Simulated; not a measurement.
# YbSe, PBE: a self-consistent calculation at fixed positions

Program: an electronic-structure code (development build), plane waves with its own PAW datasets. The cell is a known structure type with other elements put in, then strained and with its atoms displaced. It was generated, and needn't be a real material.

## Input

Lengths are in Å, energies in eV and positions fractional. Keys for the starting density, mixing and convergence are left out.

```yaml
crystal:
  lattice:
    - [-0.033798, 2.88927, 2.792544]
    - [2.872912, -0.071213, 2.829958]
    - [2.841068, 2.894841, -0.039369]
  atoms:
    - { symbol: Yb, position: [0.995498, 0.988199, 0.977639] }
    - { symbol: Se, position: [0.560844, 0.526441, 0.494665] }
kpoints:
  mp_grid: { grid: [5, 5, 5], shift: [0.0, 0.0, 0.0] }
magnetization:
  spin_polarized: false
scf:
  occupations: { method: fermi_dirac }
  lower_state_search: "off"
hamiltonian:
  pseudopotentials: { kind: paw }
  xc: pbe
basis:
  ecutwfc: 420
```

## Result

- Free energy: -19267.5229 eV per cell, -9633.7615 eV per atom (its zero depends on the PAW datasets)
- Energy extrapolated to zero smearing: -19267.5023 eV per cell
- Valence electrons: 40
- k-points at the start of the run: 63
- Spin: not polarised

Electrons near each atom are the smooth valence density's integral over a sphere (radii in Å: Yb 1.40, Se 1.40). The spheres may overlap, only waves up to 11 Å⁻¹ are summed, and the values aren't ionic charges.

| Atom | Electrons |
|---|---|
| Yb 1 | 22.21 |
| Se 2 | 15.27 |

Long-wave Fourier components of the smooth valence density, as its integral over the cell times exp(-iG·r), in electrons:

| h k l | d, Å | Re | Im |
|---|---|---|---|
| 0 1 0 | 3.375 | 5.91 | 3.26 |
| 0 0 1 | 3.327 | 5.61 | 2.06 |
| 1 0 0 | 3.317 | 6.61 | 4.86 |
| 1 1 1 | 3.267 | 6.75 | 9.89 |
| 1 0 1 | 2.926 | 26.1 | -0.95 |
| 0 1 1 | 2.873 | 26.2 | 2.01 |
| 1 1 0 | 2.830 | 24.8 | -3.86 |
| 1 -1 0 | 2.074 | 20.3 | -2.29 |
| 0 1 -1 | 2.062 | 20.1 | -2.41 |
| 1 1 2 | 2.027 | 18.2 | 0.89 |
| 1 0 -1 | 2.018 | 19.1 | -4.51 |
| 1 2 1 | 2.015 | 17.5 | -1.17 |
| 2 1 1 | 2.008 | 16.4 | -2.88 |
| 1 -1 1 | 1.780 | 3.67 | 2.19 |

This state isn't known to be the ground state.
